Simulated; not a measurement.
# Co6Ta3Ga3, a composed functional +U: a self-consistent calculation at fixed positions

Program: an electronic-structure code (development build), plane waves with its own PAW datasets. The cell is a slab in vacuum. It was generated, and needn't be a real material.

## Input

Lengths are in Å, energies in eV and positions fractional. Keys for the starting density, mixing and convergence are left out.

```yaml
crystal:
  lattice:
    - [4.111254, 0.0, 0.0]
    - [2.110468, -3.589597, 0.0]
    - [0.0, 0.0, 26.37082331]
  atoms:
    - { symbol: Co, position: [0.274989, 0.301102, 0.32232593] }
    - { symbol: Co, position: [0.610915, 0.738367, 0.45898961] }
    - { symbol: Co, position: [0.964528, 0.021709, 0.57999975] }
    - { symbol: Co, position: [0.949895, 0.017659, 0.39361623] }
    - { symbol: Co, position: [0.298154, 0.332758, 0.51631021] }
    - { symbol: Co, position: [0.634867, 0.737933, 0.65115419] }
    - { symbol: Ta, position: [0.647672, 0.607425, 0.35655031] }
    - { symbol: Ta, position: [0.95082, 0.008645, 0.48203313] }
    - { symbol: Ta, position: [0.3527, 0.387818, 0.61076094] }
    - { symbol: Ga, position: [0.245185, 0.326658, 0.42463843] }
    - { symbol: Ga, position: [0.609416, 0.711203, 0.54885898] }
    - { symbol: Ga, position: [0.838853, 0.149401, 0.67767408] }
kpoints:
  mp_grid: { grid: [5, 5, 1], shift: [0.0, 0.0, 0.0] }
magnetization:
  spin_polarized: false
scf:
  occupations: { method: fermi_dirac }
  lower_state_search: "off"
hamiltonian:
  pseudopotentials: { kind: paw }
  xc: { exchange: r2scan, correlation: pbesol }
  hubbard:
    projectors: all-electron-ortho-atomic
    sites: [{ species: Co, l: d, u_eff: 3.55 }]
efield:
  axis: 3
  dipole_correction: true
  amplitude: 0.068
basis:
  ecutwfc: 500
```

## Result

- Free energy: -72048.2715 eV per cell, -6004.0226 eV per atom (its zero depends on the PAW datasets)
- Energy extrapolated to zero smearing: -72048.1139 eV per cell
- Valence electrons: 180
- k-points at the start of the run: 13
- Spin: not polarised

Electrons near each atom are the smooth valence density's integral over a sphere (radii in Å: Co 1.39, Ta 1.40, Ga 1.40). The spheres may overlap, only waves up to 11 Å⁻¹ are summed, and the values aren't ionic charges.

| Atom | Electrons |
|---|---|
| Co 1 | 16.59 |
| Co 2 | 17.48 |
| Co 3 | 17.31 |
| Co 4 | 17.30 |
| Co 5 | 17.30 |
| Co 6 | 16.97 |
| Ta 7 | 11.17 |
| Ta 8 | 11.63 |
| Ta 9 | 11.46 |
| Ga 10 | 12.68 |
| Ga 11 | 12.62 |
| Ga 12 | 12.19 |

Eigenvalues of the Hubbard occupation matrices (for one spin):

- Co 1 3d: 0.44 0.84 0.85 0.92 0.93
- Co 2 3d: 0.70 0.78 0.84 0.85 0.87
- Co 3 3d: 0.69 0.75 0.85 0.86 0.88
- Co 4 3d: 0.68 0.80 0.83 0.85 0.87
- Co 5 3d: 0.70 0.71 0.87 0.87 0.88
- Co 6 3d: 0.62 0.76 0.85 0.87 0.91

Long-wave Fourier components of the smooth valence density, as the integral over the cell of the density times exp(-iG·r), in electrons:

| h k l | d, Å | Re | Im |
|---|---|---|---|
| 0 0 1 | 26.371 | -139 | -0.03 |
| 0 0 2 | 13.185 | 49.6 | 0.00 |
| 0 0 3 | 8.790 | 18.4 | -0.51 |
| 0 0 4 | 6.593 | -27.7 | 2.01 |
| 0 0 5 | 5.274 | -0.33 | -3.31 |
| 0 0 6 | 4.395 | 19.1 | 2.24 |
| 0 0 7 | 3.767 | -7.69 | 1.59 |
| 1 1 0 | 3.591 | -8.35 | -2.57 |
| 0 1 0 | 3.590 | 8.73 | -8.57 |
| 1 1 1 | 3.558 | 10.1 | 14.7 |
| 1 1 -1 | 3.558 | 2.02 | -11.2 |
| 0 1 1 | 3.557 | -18.9 | 9.82 |
| 0 1 -1 | 3.557 | 2.82 | -4.58 |
| 1 0 0 | 3.544 | -3.34 | 6.99 |

This state isn't known to be the ground state. Spin polarisation was switched off, and a magnetic state may lie much lower.
